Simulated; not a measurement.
# Hf4Mn2F10, PBE: a self-consistent calculation at fixed positions

Program: an electronic-structure code (development build), plane waves with its own PAW datasets. The cell is a known structure type with other elements put in, at an estimated volume. It was generated, and needn't be a real material.

## Input

Lengths are in Å, energies in eV and positions fractional. Keys for the starting density, mixing and convergence are left out.

```yaml
crystal:
  lattice:
    - [5.38767954, 0.0, 3.34099369]
    - [0.0, 5.38767954, 0.0]
    - [5.38767954, 0.0, -3.34099369]
  atoms:
    - { symbol: Hf, position: [0.25, 0.5, 0.75], spin: 0.0 }
    - { symbol: Hf, position: [0.75, 0.5, 0.25], spin: 0.0 }
    - { symbol: Hf, position: [0.0, 0.0, 0.5], spin: 0.0 }
    - { symbol: Hf, position: [0.5, 0.0, 0.0], spin: 0.0 }
    - { symbol: Mn, position: [0.0, 0.0, 0.0], spin: 4.5 }
    - { symbol: Mn, position: [0.5, 0.0, 0.5], spin: 4.5 }
    - { symbol: F, position: [0.25, 0.0, 0.75], spin: 0.0 }
    - { symbol: F, position: [0.75, 0.0, 0.25], spin: 0.0 }
    - { symbol: F, position: [0.1095, 0.219, 0.1095], spin: 0.0 }
    - { symbol: F, position: [0.6095, 0.219, 0.6095], spin: 0.0 }
    - { symbol: F, position: [0.3905, 0.219, 0.3905], spin: 0.0 }
    - { symbol: F, position: [0.8905, 0.219, 0.8905], spin: 0.0 }
    - { symbol: F, position: [0.3905, 0.781, 0.3905], spin: 0.0 }
    - { symbol: F, position: [0.8905, 0.781, 0.8905], spin: 0.0 }
    - { symbol: F, position: [0.1095, 0.781, 0.1095], spin: 0.0 }
    - { symbol: F, position: [0.6095, 0.781, 0.6095], spin: 0.0 }
kpoints:
  mp_grid: { grid: [3, 4, 3], shift: [0.0, 0.0, 0.0] }
magnetization:
  spin_polarized: true
scf:
  occupations: { method: fermi_dirac, width: 0.0623 }
hamiltonian:
  pseudopotentials: { kind: paw }
  xc: pbe
basis:
  ecutwfc: 420
```

## Result

- Free energy: -78746.9934 eV per cell, -4921.6871 eV per atom (its zero depends on the PAW datasets)
- Energy extrapolated to zero smearing: -78746.9164 eV per cell
- Valence electrons: 204
- k-points at the start of the run: 12
- Spin: collinear

Electrons near each atom are the smooth valence density's integral over a sphere (radii in Å: Hf 1.40, Mn 1.40, F 0.96). The spheres may overlap, only waves up to 11 Å⁻¹ are summed, and the values aren't ionic charges. The spin moments are the program's own, from other spheres that don't overlap.

| Atom | Electrons | Spin moment, μB |
|---|---|---|
| Hf 1 | 23.79 | -0.07 |
| Hf 2 | 23.79 | -0.07 |
| Hf 3 | 23.79 | -0.07 |
| Hf 4 | 23.79 | -0.07 |
| Mn 5 | 20.31 | 0.42 |
| Mn 6 | 20.31 | 0.42 |
| F 7 | 7.05 | 0.02 |
| F 8 | 7.05 | 0.02 |
| F 9 | 6.87 | 0.01 |
| F 10 | 6.87 | 0.01 |
| F 11 | 6.87 | 0.01 |
| F 12 | 6.87 | 0.01 |
| F 13 | 6.87 | 0.01 |
| F 14 | 6.87 | 0.01 |
| F 15 | 6.87 | 0.01 |
| F 16 | 6.87 | 0.01 |

Long-wave Fourier components of the smooth valence density, as its integral over the cell times exp(-iG·r), in electrons:

| h k l | d, Å | Re | Im |
|---|---|---|---|
| 0 1 0 | 5.388 | 48.7 | 0.00 |
| 1 0 1 | 5.388 | 48.7 | 0.00 |
| 1 1 1 | 3.810 | -41.7 | 0.00 |
| 1 -1 1 | 3.810 | -41.7 | 0.00 |
| 1 0 -1 | 3.341 | -17.8 | 0.00 |
| 1 1 -1 | 2.839 | 18.2 | 0.00 |
| 1 -1 -1 | 2.839 | 18.2 | 0.00 |
| 2 0 0 | 2.839 | 18.2 | 0.00 |
| 0 0 2 | 2.839 | 18.2 | 0.00 |
| 0 2 0 | 2.694 | 56.9 | 0.00 |
| 2 0 2 | 2.694 | 56.9 | 0.00 |
| 0 1 2 | 2.512 | 71.1 | 0.00 |
| 0 1 -2 | 2.512 | 71.1 | 0.00 |
| 2 1 0 | 2.512 | 71.1 | 0.00 |

This state isn't known to be the ground state.
